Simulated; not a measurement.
# Cl6Fe2, LDA with spin-orbit coupling: a self-consistent calculation at fixed positions

Program: an electronic-structure code (development build), plane waves with its own PAW datasets. The cell is a known structure type with other elements put in, at an estimated volume. It was generated, and needn't be a real material.

## Input

Lengths are in Å, energies in eV and positions fractional. Keys for the starting density, mixing and convergence are left out.

```yaml
crystal:
  lattice:
    - [6.117208, 0.0, 0.0]
    - [-3.058604, 5.297662, 0.0]
    - [0.0, 0.0, 5.645809]
  atoms:
    - { symbol: Cl, position: [0.31, 0.0, 0.25] }
    - { symbol: Cl, position: [0.31, 0.31, 0.75] }
    - { symbol: Cl, position: [0.0, 0.31, 0.25] }
    - { symbol: Cl, position: [0.69, 0.0, 0.75] }
    - { symbol: Cl, position: [0.69, 0.69, 0.25] }
    - { symbol: Cl, position: [0.0, 0.69, 0.75] }
    - { symbol: Fe, position: [0.0, 0.0, 0.0], spin: 4, spin_axis: [0.0, 0.0, 1.0] }
    - { symbol: Fe, position: [0.0, 0.0, 0.5], spin: -4, spin_axis: [0.0, 0.0, 1.0] }
kpoints:
  mp_grid: { grid: [4, 4, 3], shift: [0.0, 0.0, 0.5] }
magnetization:
  noncollinear: true
  spin_orbit: true
scf:
  occupations: { method: fermi_dirac }
hamiltonian:
  pseudopotentials: { kind: paw_fr }
  xc: lda
basis:
  ecutwfc: 420
```

## Result

- Free energy: -15109.3156 eV per cell, -1888.6645 eV per atom (its zero depends on the PAW datasets)
- Energy extrapolated to zero smearing: -15109.2276 eV per cell
- Valence electrons: 74
- k-points at the start of the run: 8
- Spin: spinor wavefunctions
- Total spin moment of the cell: about (0.0, 0.0, 0.0) μB

Electrons near each atom are the smooth valence density's integral over a sphere (radii in Å: Cl 1.28, Fe 1.40). The spheres may overlap, only waves up to 11 Å⁻¹ are summed, and the values aren't ionic charges. The spin moments are the program's own, under a smooth weight round each atom that overlaps its neighbours', so an atom can show some of a neighbour's spin and they needn't add up to the total.

| Atom | Electrons | Spin moment (x, y, z), μB |
|---|---|---|
| Cl 1 | 6.16 | 0.00, 0.00, 0.00 |
| Cl 2 | 6.16 | 0.00, 0.00, 0.00 |
| Cl 3 | 6.16 | 0.00, 0.00, 0.00 |
| Cl 4 | 6.16 | 0.00, 0.00, 0.00 |
| Cl 5 | 6.16 | 0.00, 0.00, 0.00 |
| Cl 6 | 6.16 | 0.00, 0.00, 0.00 |
| Fe 7 | 15.51 | 0.00, 0.00, 3.27 |
| Fe 8 | 15.51 | 0.00, 0.00, -3.27 |

Long-wave Fourier components of the smooth valence density, as the integral over the cell of the density times exp(-iG·r), in electrons:

| h k l | d, Å | Re | Im |
|---|---|---|---|
| 0 1 0 | 5.298 | 30.8 | 0.00 |
| 1 0 0 | 5.298 | 30.8 | 0.00 |
| 1 -1 0 | 5.298 | 30.8 | 0.00 |
| 1 1 0 | 3.059 | 12.4 | 0.00 |
| 1 -2 0 | 3.059 | 12.4 | 0.00 |
| 2 -1 0 | 3.059 | 12.4 | 0.00 |
| 0 0 2 | 2.823 | 2.71 | 0.00 |
| 1 1 1 | 2.689 | -14.7 | 0.00 |
| 1 1 -1 | 2.689 | 14.7 | 0.00 |
| 1 -2 1 | 2.689 | -14.7 | 0.00 |
| 1 -2 -1 | 2.689 | 14.7 | 0.00 |
| 2 -1 1 | 2.689 | 14.7 | 0.00 |
| 2 -1 -1 | 2.689 | -14.7 | 0.00 |
| 0 2 0 | 2.649 | 18.0 | 0.00 |

This state isn't known to be the ground state.
